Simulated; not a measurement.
# Sc2In2Ag4, r2SCAN: a self-consistent calculation at fixed positions

Program: an electronic-structure code (development build), plane waves with its own PAW datasets. The cell is strained, with displaced atoms. It was generated, and needn't be a real material.

## Input

Lengths are in Å, energies in eV and positions fractional. Keys for the starting density, mixing and convergence are left out.

```yaml
crystal:
  lattice:
    - [-6.673053, 3.10598, 3.101726]
    - [3.387895, 0.032899, 3.171564]
    - [3.425056, 3.287301, -0.004262]
  atoms:
    - { symbol: Sc, position: [0.283133, 0.838248, 0.689191] }
    - { symbol: Sc, position: [0.74914, 0.292396, 0.179484] }
    - { symbol: In, position: [0.997599, 0.059933, 0.993128] }
    - { symbol: In, position: [0.458335, 0.435798, 0.468575] }
    - { symbol: Ag, position: [0.163788, 0.362656, 0.380933] }
    - { symbol: Ag, position: [0.601296, 0.814363, 0.891045] }
    - { symbol: Ag, position: [0.345504, 0.121139, 0.134246] }
    - { symbol: Ag, position: [0.912396, 0.691917, 0.594348] }
kpoints:
  mp_grid: { grid: [3, 5, 5], shift: [0.0, 0.5, 0.5] }
magnetization:
  spin_polarized: false
scf:
  occupations: { method: fermi_dirac }
  lower_state_search: "off"
hamiltonian:
  pseudopotentials: { kind: paw }
  xc: r2scan
basis:
  ecutwfc: 500
```

## Result

- Free energy: -45917.4481 eV per cell, -5739.6810 eV per atom (its zero depends on the PAW datasets)
- Energy extrapolated to zero smearing: -45917.4009 eV per cell
- Valence electrons: 124
- k-points at the start of the run: 38
- Spin: not polarised

Electrons near each atom are the smooth valence density's integral over a sphere (radii in Å: Sc 1.40, In 1.40, Ag 1.40). The spheres may overlap, only waves up to 11 Å⁻¹ are summed, and the values aren't ionic charges.

| Atom | Electrons |
|---|---|
| Sc 1 | 10.20 |
| Sc 2 | 9.53 |
| In 3 | 11.75 |
| In 4 | 12.18 |
| Ag 5 | 18.67 |
| Ag 6 | 18.39 |
| Ag 7 | 18.54 |
| Ag 8 | 18.31 |

Long-wave Fourier components of the smooth valence density, as the integral over the cell of the density times exp(-iG·r), in electrons:

| h k l | d, Å | Re | Im |
|---|---|---|---|
| 1 0 0 | 7.368 | -1.70 | -12.6 |
| 1 -1 -1 | 4.067 | -0.23 | 11.2 |
| 0 0 1 | 3.949 | -1.28 | -4.62 |
| 0 1 0 | 3.848 | 3.78 | -1.81 |
| 1 0 -1 | 3.796 | 1.93 | 8.75 |
| 0 1 1 | 3.787 | -7.17 | 1.94 |
| 1 -1 0 | 3.742 | 15.9 | -3.14 |
| 2 0 0 | 3.684 | 1.27 | 7.45 |
| 2 -1 -1 | 3.370 | -21.5 | 4.02 |
| 1 0 1 | 3.232 | -24.6 | 10.1 |
| 1 1 0 | 3.155 | -22.7 | -3.42 |
| 2 0 -1 | 2.994 | -0.76 | -19.5 |
| 2 -1 0 | 2.986 | -0.01 | -7.05 |
| 1 1 1 | 2.938 | 5.71 | -17.5 |

This state isn't known to be the ground state.
